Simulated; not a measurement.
# O8Mo2Mn2, PBE +U: a self-consistent calculation at fixed positions

Program: an electronic-structure code (development build), plane waves with its own PAW datasets. The cell is a known structure type with other elements put in, at an estimated volume. It was generated, and needn't be a real material.

## Input

Lengths are in Å, energies in eV and positions fractional. Keys for the starting density, mixing and convergence are left out.

```yaml
crystal:
  lattice:
    - [4.76917841, 0.0, 0.0]
    - [-0.21851217, 4.90063647, 0.0]
    - [-0.92522046, 0.06529637, 5.83072023]
  atoms:
    - { symbol: O, position: [0.7872, 0.5738, 0.3783] }
    - { symbol: O, position: [0.2128, 0.4262, 0.6217] }
    - { symbol: Mo, position: [0.03598, 0.25649, 0.32487], spin: 2.0 }
    - { symbol: Mo, position: [0.96402, 0.74351, 0.67513], spin: -2.0 }
    - { symbol: O, position: [0.2202, 0.953, 0.4055] }
    - { symbol: O, position: [0.7798, 0.047, 0.5945] }
    - { symbol: Mn, position: [0.48962, 0.24404, 0.84441], spin: 4.5 }
    - { symbol: Mn, position: [0.51038, 0.75596, 0.15559], spin: -4.5 }
    - { symbol: O, position: [0.2496, 0.4282, 0.1465] }
    - { symbol: O, position: [0.7504, 0.5718, 0.8535] }
    - { symbol: O, position: [0.7348, 0.1009, 0.1212] }
    - { symbol: O, position: [0.2652, 0.8991, 0.8788] }
kpoints:
  mp_grid: { grid: [4, 4, 3], shift: [0.0, 0.0, 0.0] }
magnetization:
  spin_polarized: true
scf:
  occupations: { method: tetrahedron }
hamiltonian:
  pseudopotentials: { kind: paw }
  xc: pbe
  hubbard:
    projectors: all-electron-ortho-atomic
    sites: [{ species: Mn, l: d, u_eff: 5.49 }]
basis:
  ecutwfc: 420
```

## Result

- Free energy: -22248.1436 eV per cell, -1854.0120 eV per atom (its zero depends on the PAW datasets)
- Valence electrons: 106
- k-points at the start of the run: 26
- Spin: collinear
- Total spin moment of the cell: about 0.0 μB

Electrons near each atom are the smooth valence density's integral over a sphere (radii in Å: O 0.95, Mo 1.40, Mn 1.40). The spheres may overlap, only waves up to 11 Å⁻¹ are summed, and the values aren't ionic charges. The spin moments are the program's own, from other spheres that don't overlap.

| Atom | Electrons | Spin moment, μB |
|---|---|---|
| O 1 | 5.78 | 0.01 |
| O 2 | 5.78 | -0.01 |
| Mo 3 | 13.93 | -0.03 |
| Mo 4 | 13.93 | 0.03 |
| O 5 | 5.74 | 0.00 |
| O 6 | 5.74 | 0.00 |
| Mn 7 | 14.61 | 3.91 |
| Mn 8 | 14.61 | -3.91 |
| O 9 | 5.80 | 0.02 |
| O 10 | 5.80 | -0.02 |
| O 11 | 5.81 | 0.00 |
| O 12 | 5.81 | 0.00 |

Long-wave Fourier components of the smooth valence density, as its integral over the cell times exp(-iG·r), in electrons:

| h k l | d, Å | Re | Im |
|---|---|---|---|
| 0 0 1 | 5.831 | 1.90 | 0.00 |
| 0 1 0 | 4.900 | -0.26 | 0.00 |
| 1 0 0 | 4.706 | -1.11 | 0.00 |
| 1 0 -1 | 3.978 | -23.1 | 0.00 |
| 0 1 1 | 3.772 | -0.13 | 0.00 |
| 0 1 -1 | 3.731 | -0.24 | 0.00 |
| 1 -1 0 | 3.468 | 2.71 | 0.00 |
| 1 0 1 | 3.411 | -25.3 | 0.00 |
| 1 1 0 | 3.325 | -7.57 | 0.00 |
| 1 -1 -1 | 3.156 | -35.1 | 0.00 |
| 1 1 -1 | 3.025 | 29.7 | 0.00 |
| 0 0 2 | 2.915 | -14.5 | 0.00 |
| 1 -1 1 | 2.832 | 25.3 | 0.00 |
| 1 1 1 | 2.768 | -23.4 | 0.00 |

This state isn't known to be the ground state.
